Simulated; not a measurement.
# TiTe6Zr, PBE: a self-consistent calculation at fixed positions

Program: an electronic-structure code (development build), plane waves with its own PAW datasets. The cell is disordered. It was generated, and needn't be a real material.

## Input

Lengths are in Å, energies in eV and positions fractional. Keys for the starting density, mixing and convergence are left out.

```yaml
crystal:
  lattice:
    - [7.554133, -0.67445, -0.74515]
    - [0.069962, 6.922967, -0.041012]
    - [2.70094, 0.083493, 6.846576]
  atoms:
    - { symbol: Ti, position: [0.211877, 0.568956, 0.82054] }
    - { symbol: Te, position: [0.268132, 0.253772, 0.246203] }
    - { symbol: Te, position: [0.77135, 0.295909, 0.727459] }
    - { symbol: Te, position: [0.939452, 0.590515, 0.312754] }
    - { symbol: Te, position: [0.353078, 0.089054, 0.667482] }
    - { symbol: Te, position: [0.939177, 0.994346, 0.01958] }
    - { symbol: Te, position: [0.686073, 0.788786, 0.722654] }
    - { symbol: Zr, position: [0.458257, 0.770105, 0.245594] }
kpoints:
  mp_grid: { grid: [3, 3, 3], shift: [0.5, 0.0, 0.5] }
magnetization:
  spin_polarized: false
scf:
  occupations: { method: fermi_dirac }
  lower_state_search: "off"
hamiltonian:
  pseudopotentials: { kind: paw }
  xc: pbe
basis:
  ecutwfc: 420
```

## Result

- Free energy: -48555.4637 eV per cell, -6069.4330 eV per atom (its zero depends on the PAW datasets)
- Energy extrapolated to zero smearing: -48555.1906 eV per cell
- Valence electrons: 120
- k-points at the start of the run: 14
- Spin: not polarised

Electrons near each atom are the smooth valence density's integral over a sphere (radii in Å: Ti 1.40, Te 1.40, Zr 1.40). The spheres may overlap, only waves up to 11 Å⁻¹ are summed, and the values aren't ionic charges.

| Atom | Electrons |
|---|---|
| Ti 1 | 10.20 |
| Te 2 | 13.84 |
| Te 3 | 13.83 |
| Te 4 | 13.83 |
| Te 5 | 13.84 |
| Te 6 | 13.82 |
| Te 7 | 13.82 |
| Zr 8 | 9.54 |

Long-wave Fourier components of the smooth valence density, as its integral over the cell times exp(-iG·r), in electrons:

| h k l | d, Å | Re | Im |
|---|---|---|---|
| 1 0 0 | 7.308 | 5.37 | -0.54 |
| 0 0 1 | 7.080 | 2.31 | 10.8 |
| 0 1 0 | 6.899 | 5.05 | 0.81 |
| 1 0 1 | 5.965 | -5.07 | -11.2 |
| 1 -1 0 | 5.240 | 4.65 | 1.21 |
| 0 1 1 | 5.022 | 12.1 | 11.2 |
| 0 1 -1 | 4.864 | 3.37 | -6.19 |
| 1 1 0 | 4.819 | -23.1 | -1.68 |
| 1 -1 1 | 4.607 | 9.17 | 3.93 |
| 1 0 -1 | 4.506 | 27.9 | 10.1 |
| 1 1 1 | 4.423 | 21.3 | 22.3 |
| 1 -1 -1 | 3.904 | 14.9 | 26.4 |
| 2 0 1 | 3.683 | 18.8 | -31.8 |
| 1 1 -1 | 3.654 | 20.4 | -0.58 |

This state isn't known to be the ground state.
